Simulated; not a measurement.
# C2H5F, PBE: a self-consistent calculation at fixed positions

Program: an electronic-structure code (development build), plane waves with its own PAW datasets. The system is an isolated atom, molecule or cluster in a periodic box.

## Input

Lengths are in Å, energies in eV and positions fractional. Keys for the starting density, mixing and convergence are left out.

```yaml
crystal:
  lattice:
    - [11.028152, 0.0, 0.0]
    - [0.0, 10.192403, 0.0]
    - [0.0, 0.0, 10.273317]
  atoms:
    - { symbol: C, position: [0.56716357, 0.501722018, 0.491555527] }
    - { symbol: C, position: [0.417509502, 0.470849646, 0.490431265] }
    - { symbol: H, position: [0.590328002, 0.488911459, 0.591710388] }
    - { symbol: H, position: [0.591691049, 0.588469095, 0.462844067] }
    - { symbol: F, position: [0.61965625, 0.411530905, 0.418988199] }
    - { symbol: H, position: [0.39110274, 0.425943821, 0.408289612] }
    - { symbol: H, position: [0.405791123, 0.418732384, 0.588389668] }
    - { symbol: H, position: [0.38034375, 0.577714877, 0.492261503] }
kpoints:
  mp_grid: { grid: [1, 1, 1], shift: [0.0, 0.0, 0.0] }
magnetization:
  spin_polarized: false
scf:
  occupations: { method: fermi_dirac, width: 0.0446 }
  lower_state_search: "off"
hamiltonian:
  pseudopotentials: { kind: paw }
  xc: pbe
basis:
  ecutwfc: 420
```

## Result

- Free energy: -1389.1033 eV per cell, -173.6379 eV per atom (its zero depends on the PAW datasets)
- Energy extrapolated to zero smearing: -1389.1033 eV per cell
- Valence electrons: 20
- k-points at the start of the run: 1
- Spin: not polarised

Electrons near each atom are the smooth valence density's integral over a sphere (radii in Å: C 1.06, H 0.66, F 0.96). The spheres may overlap, only waves up to 11 Å⁻¹ are summed, and the values aren't ionic charges.

| Atom | Electrons |
|---|---|
| C 1 | 5.10 |
| C 2 | 4.44 |
| H 3 | 0.93 |
| H 4 | 1.06 |
| F 5 | 6.89 |
| H 6 | 0.99 |
| H 7 | 0.81 |
| H 8 | 0.79 |

Long-wave Fourier components of the smooth valence density, as its integral over the cell times exp(-iG·r), in electrons:

| h k l | d, Å | Re | Im |
|---|---|---|---|
| 1 0 0 | 11.028 | -15.7 | 3.64 |
| 0 0 1 | 10.273 | -17.9 | -3.60 |
| 0 1 0 | 10.192 | -17.7 | -4.37 |
| 1 0 1 | 7.517 | 16.1 | -0.46 |
| 1 0 -1 | 7.517 | 12.1 | -5.61 |
| 1 1 0 | 7.485 | 15.6 | 0.20 |
| 1 -1 0 | 7.485 | 12.2 | -6.20 |
| 0 1 1 | 7.236 | 14.2 | 6.63 |
| 0 1 -1 | 7.236 | 17.5 | 0.70 |
| 1 1 1 | 6.050 | -14.5 | -3.42 |
| 1 1 -1 | 6.050 | -13.5 | 3.03 |
| 1 -1 1 | 6.050 | -13.9 | 4.17 |
| 1 -1 -1 | 6.050 | -8.36 | 6.21 |
| 2 0 0 | 5.514 | 5.62 | -5.13 |

This state isn't known to be the ground state.
